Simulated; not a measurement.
# SbSe4In3, PBE: a self-consistent calculation at fixed positions

Program: an electronic-structure code (development build), plane waves with its own PAW datasets. The cell is a known structure type with other elements put in, at an estimated volume. It was generated, and needn't be a real material.

## Input

Lengths are in Å, energies in eV and positions fractional. Keys for the starting density, mixing and convergence are left out.

```yaml
crystal:
  lattice:
    - [-3.846544, 3.846544, 3.846544]
    - [3.846544, -3.846544, 3.846544]
    - [3.846544, 3.846544, -3.846544]
  atoms:
    - { symbol: Sb, position: [0.0, 0.0, 0.0] }
    - { symbol: Se, position: [0.3804, 0.3804, 0.3804] }
    - { symbol: Se, position: [0.6196, 0.0, 0.0] }
    - { symbol: Se, position: [0.0, 0.0, 0.6196] }
    - { symbol: Se, position: [0.0, 0.6196, 0.0] }
    - { symbol: In, position: [0.0, 0.5, 0.5] }
    - { symbol: In, position: [0.5, 0.0, 0.5] }
    - { symbol: In, position: [0.5, 0.5, 0.0] }
kpoints:
  mp_grid: { grid: [4, 4, 4], shift: [0.0, 0.0, 0.0] }
magnetization:
  spin_polarized: false
scf:
  occupations: { method: fermi_dirac }
  lower_state_search: "off"
hamiltonian:
  pseudopotentials: { kind: paw }
  xc: pbe
basis:
  ecutwfc: 420
```

## Result

- Free energy: -45155.6197 eV per cell, -5644.4525 eV per atom (its zero depends on the PAW datasets)
- Energy extrapolated to zero smearing: -45155.5718 eV per cell
- Valence electrons: 118
- k-points at the start of the run: 8
- Spin: not polarised

Electrons near each atom are the smooth valence density's integral over a sphere (radii in Å: Sb 1.40, Se 1.40, In 1.40). The spheres may overlap, only waves up to 11 Å⁻¹ are summed, and the values aren't ionic charges.

| Atom | Electrons |
|---|---|
| Sb 1 | 13.18 |
| Se 2 | 14.92 |
| Se 3 | 14.92 |
| Se 4 | 14.92 |
| Se 5 | 14.92 |
| In 6 | 11.29 |
| In 7 | 11.29 |
| In 8 | 11.29 |

Long-wave Fourier components of the smooth valence density, as its integral over the cell times exp(-iG·r), in electrons:

| h k l | d, Å | Re | Im |
|---|---|---|---|
| 0 0 1 | 5.440 | 9.15 | 0.00 |
| 0 1 0 | 5.440 | 9.15 | 0.00 |
| 0 1 -1 | 5.440 | 9.15 | 0.00 |
| 1 0 0 | 5.440 | 9.15 | 0.00 |
| 1 0 -1 | 5.440 | 9.15 | 0.00 |
| 1 -1 0 | 5.440 | 9.15 | 0.00 |
| 1 1 -1 | 3.846 | 1.13 | 0.00 |
| 1 -1 1 | 3.846 | 1.13 | 0.00 |
| 1 -1 -1 | 3.846 | 1.13 | 0.00 |
| 0 1 1 | 3.141 | -3.17 | 26.6 |
| 0 1 -2 | 3.141 | -3.17 | 26.6 |
| 0 2 -1 | 3.141 | -3.17 | -26.6 |
| 1 0 1 | 3.141 | -3.17 | 26.6 |
| 1 0 -2 | 3.141 | -3.17 | 26.6 |

This state isn't known to be the ground state.
